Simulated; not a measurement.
# ZrCs2Cl6, PBE: a self-consistent calculation at fixed positions

Program: an electronic-structure code (development build), plane waves with its own PAW datasets. The cell is strained, with displaced atoms. It was generated, and needn't be a real material.

## Input

Lengths are in Å, energies in eV and positions fractional. Keys for the starting density, mixing and convergence are left out.

```yaml
crystal:
  lattice:
    - [-0.248486, 5.386193, 5.1839]
    - [5.067217, -0.115901, 5.051315]
    - [4.980107, 5.166498, -0.028791]
  atoms:
    - { symbol: Zr, position: [0.000337, 0.9984, 0.998288] }
    - { symbol: Cs, position: [0.250654, 0.243182, 0.254545] }
    - { symbol: Cs, position: [0.745938, 0.743988, 0.756342] }
    - { symbol: Cl, position: [0.761565, 0.239457, 0.23219] }
    - { symbol: Cl, position: [0.232762, 0.770074, 0.234534] }
    - { symbol: Cl, position: [0.231115, 0.764667, 0.770228] }
    - { symbol: Cl, position: [0.760184, 0.246749, 0.756413] }
    - { symbol: Cl, position: [0.227876, 0.238275, 0.767589] }
    - { symbol: Cl, position: [0.765047, 0.756465, 0.23166] }
kpoints:
  mp_grid: { grid: [3, 3, 3], shift: [0.5, 0.0, 0.5] }
magnetization:
  spin_polarized: false
scf:
  occupations: { method: gaussian, width: 0.0837 }
  lower_state_search: "off"
hamiltonian:
  pseudopotentials: { kind: paw }
  xc: pbe
basis:
  ecutwfc: 420
```

## Result

- Free energy: -22020.2976 eV per cell, -2446.6997 eV per atom (its zero depends on the PAW datasets)
- Energy extrapolated to zero smearing: -22020.2976 eV per cell
- Valence electrons: 72
- k-points at the start of the run: 14
- Spin: not polarised

Electrons near each atom are the smooth valence density's integral over a sphere (radii in Å: Zr 1.40, Cs 1.40, Cl 1.28). The spheres may overlap, only waves up to 11 Å⁻¹ are summed, and the values aren't ionic charges.

| Atom | Electrons |
|---|---|
| Zr 1 | 10.05 |
| Cs 2 | 6.69 |
| Cs 3 | 6.69 |
| Cl 4 | 6.25 |
| Cl 5 | 6.24 |
| Cl 6 | 6.28 |
| Cl 7 | 6.22 |
| Cl 8 | 6.27 |
| Cl 9 | 6.25 |

Long-wave Fourier components of the smooth valence density, as the integral over the cell of the density times exp(-iG·r), in electrons:

| h k l | d, Å | Re | Im |
|---|---|---|---|
| 1 0 0 | 6.236 | 13.1 | 0.11 |
| 0 1 0 | 6.026 | 12.1 | 0.02 |
| 0 0 1 | 5.902 | 13.1 | 0.10 |
| 1 1 1 | 5.853 | 12.4 | 0.21 |
| 1 0 1 | 5.325 | 8.43 | 0.25 |
| 0 1 1 | 5.138 | 8.52 | 0.28 |
| 1 1 0 | 5.130 | 8.49 | -1.20 |
| 1 -1 0 | 3.821 | 7.10 | -1.33 |
| 2 1 1 | 3.729 | 6.92 | -0.17 |
| 1 0 -1 | 3.687 | 7.02 | -0.22 |
| 0 1 -1 | 3.661 | 6.70 | 1.17 |
| 1 1 2 | 3.586 | 6.62 | 0.26 |
| 1 2 1 | 3.576 | 6.49 | -0.23 |
| 2 0 1 | 3.275 | 6.14 | -0.05 |

This state isn't known to be the ground state.
